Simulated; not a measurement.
# P2Cu3Na3, a composed functional: a self-consistent calculation at fixed positions

Program: an electronic-structure code (development build), plane waves with its own PAW datasets. The cell is a known structure type with other elements put in, at an estimated volume. It was generated, and needn't be a real material.

## Input

Lengths are in Å, energies in eV and positions fractional. Keys for the starting density, mixing and convergence are left out.

```yaml
crystal:
  lattice:
    - [2.589955, 4.485929, 0.0]
    - [-2.589955, 4.485929, 0.0]
    - [0.0, -2.990619, 6.016058]
  atoms:
    - { symbol: P, position: [0.7434, 0.7434, 0.2302] }
    - { symbol: P, position: [0.2566, 0.2566, 0.7698] }
    - { symbol: Cu, position: [0.5, 0.5, 0.0] }
    - { symbol: Cu, position: [0.0, 0.5, 0.0] }
    - { symbol: Cu, position: [0.5, 0.0, 0.0] }
    - { symbol: Na, position: [0.5, 0.5, 0.5] }
    - { symbol: Na, position: [0.0925, 0.0925, 0.2775] }
    - { symbol: Na, position: [0.9075, 0.9075, 0.7225] }
kpoints:
  mp_grid: { grid: [4, 4, 3], shift: [0.5, 0.5, 0.0] }
magnetization:
  spin_polarized: false
scf:
  occupations: { method: gaussian, width: 0.0189 }
  lower_state_search: "off"
hamiltonian:
  pseudopotentials: { kind: paw }
  xc: { exchange: r2scan, correlation: pbesol }
basis:
  ecutwfc: 500
```

## Result

- Free energy: -25904.5757 eV per cell, -3238.0720 eV per atom (its zero depends on the PAW datasets)
- Energy extrapolated to zero smearing: -25904.5757 eV per cell
- Valence electrons: 94
- k-points at the start of the run: 16
- Spin: not polarised

Electrons near each atom are the smooth valence density's integral over a sphere (radii in Å: P 1.39, Cu 1.40, Na 1.40). The spheres may overlap, only waves up to 11 Å⁻¹ are summed, and the values aren't ionic charges.

| Atom | Electrons |
|---|---|
| P 1 | 5.54 |
| P 2 | 5.54 |
| Cu 3 | 19.26 |
| Cu 4 | 19.26 |
| Cu 5 | 19.26 |
| Na 6 | 8.17 |
| Na 7 | 8.35 |
| Na 8 | 8.35 |

Long-wave Fourier components of the smooth valence density, as its integral over the cell times exp(-iG·r), in electrons:

| h k l | d, Å | Re | Im |
|---|---|---|---|
| 0 0 1 | 6.016 | 43.1 | 0.00 |
| 1 1 -1 | 4.354 | -11.7 | 0.00 |
| 0 1 0 | 4.354 | -11.7 | 0.00 |
| 1 0 0 | 4.354 | -11.7 | 0.00 |
| 1 1 0 | 4.017 | -9.03 | 0.00 |
| 0 1 -1 | 4.017 | -9.04 | 0.00 |
| 1 0 -1 | 4.017 | -9.04 | 0.00 |
| 0 1 1 | 3.181 | -13.4 | 0.00 |
| 1 1 -2 | 3.181 | -13.4 | 0.00 |
| 1 0 1 | 3.181 | -13.4 | 0.00 |
| 0 0 2 | 3.008 | 34.2 | 0.00 |
| 0 1 -2 | 2.812 | -33.8 | 0.00 |
| 1 1 1 | 2.812 | -33.8 | 0.00 |
| 1 0 -2 | 2.812 | -33.8 | 0.00 |

This state isn't known to be the ground state.
